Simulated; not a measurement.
# AgSi3Sb4, PBEsol with spin-orbit coupling: a self-consistent calculation at fixed positions

Program: an electronic-structure code (development build), plane waves with its own PAW datasets. The cell is a known structure type with other elements put in, at an estimated volume. It was generated, and needn't be a real material.

## Input

Lengths are in Å, energies in eV and positions fractional. Keys for the starting density, mixing and convergence are left out.

```yaml
crystal:
  lattice:
    - [0.0, 5.854212, 0.0]
    - [5.854212, 0.0, 0.0]
    - [2.927106, 2.927106, -5.871457]
  atoms:
    - { symbol: Ag, position: [0.0, 0.0, 0.0] }
    - { symbol: Si, position: [0.5, 0.5, 0.0] }
    - { symbol: Sb, position: [0.6386, 0.1242, 0.2372] }
    - { symbol: Sb, position: [0.8758, 0.8758, 0.7628] }
    - { symbol: Sb, position: [0.1242, 0.6386, 0.2372] }
    - { symbol: Sb, position: [0.3614, 0.3614, 0.7628] }
    - { symbol: Si, position: [0.25, 0.75, 0.5] }
    - { symbol: Si, position: [0.75, 0.25, 0.5] }
kpoints:
  mp_grid: { grid: [4, 4, 3], shift: [0.0, 0.0, 0.0] }
magnetization:
  noncollinear: true
  spin_orbit: true
scf:
  occupations: { method: fermi_dirac }
hamiltonian:
  pseudopotentials: { kind: paw_fr }
  xc: pbesol
basis:
  ecutwfc: 420
```

## Result

- Free energy: -35027.7793 eV per cell, -4378.4724 eV per atom (its zero depends on the PAW datasets)
- Energy extrapolated to zero smearing: -35027.7311 eV per cell
- Valence electrons: 91
- k-points at the start of the run: 17
- Spin: spinor wavefunctions, with every site's spin moment under 0.01 μB

Electrons near each atom are the smooth valence density's integral over a sphere (radii in Å: Ag 1.40, Si 1.40, Sb 1.40). The spheres may overlap, only waves up to 11 Å⁻¹ are summed, and the values aren't ionic charges.

| Atom | Electrons |
|---|---|
| Ag 1 | 18.67 |
| Si 2 | 3.42 |
| Sb 3 | 13.36 |
| Sb 4 | 13.36 |
| Sb 5 | 13.36 |
| Sb 6 | 13.36 |
| Si 7 | 3.34 |
| Si 8 | 3.34 |

Long-wave Fourier components of the smooth valence density, as its integral over the cell times exp(-iG·r), in electrons:

| h k l | d, Å | Re | Im |
|---|---|---|---|
| 0 0 1 | 5.872 | 18.2 | 0.00 |
| 0 1 0 | 5.239 | 15.5 | 0.00 |
| 0 1 1 | 5.239 | 15.5 | 0.00 |
| 1 0 0 | 5.239 | 15.5 | 0.00 |
| 1 0 1 | 5.239 | 15.5 | 0.00 |
| 1 1 1 | 4.140 | 13.2 | 0.00 |
| 1 -1 0 | 4.140 | 13.2 | 0.00 |
| 1 1 0 | 3.383 | 17.9 | 38.7 |
| 1 1 2 | 3.383 | 17.9 | -38.7 |
| 1 -1 1 | 3.383 | 17.9 | 38.7 |
| 1 -1 -1 | 3.383 | 17.9 | -38.7 |
| 0 1 2 | 3.254 | 11.0 | 0.00 |
| 0 1 -1 | 3.254 | 11.0 | 0.00 |
| 1 0 2 | 3.254 | 11.0 | 0.00 |

This state isn't known to be the ground state.
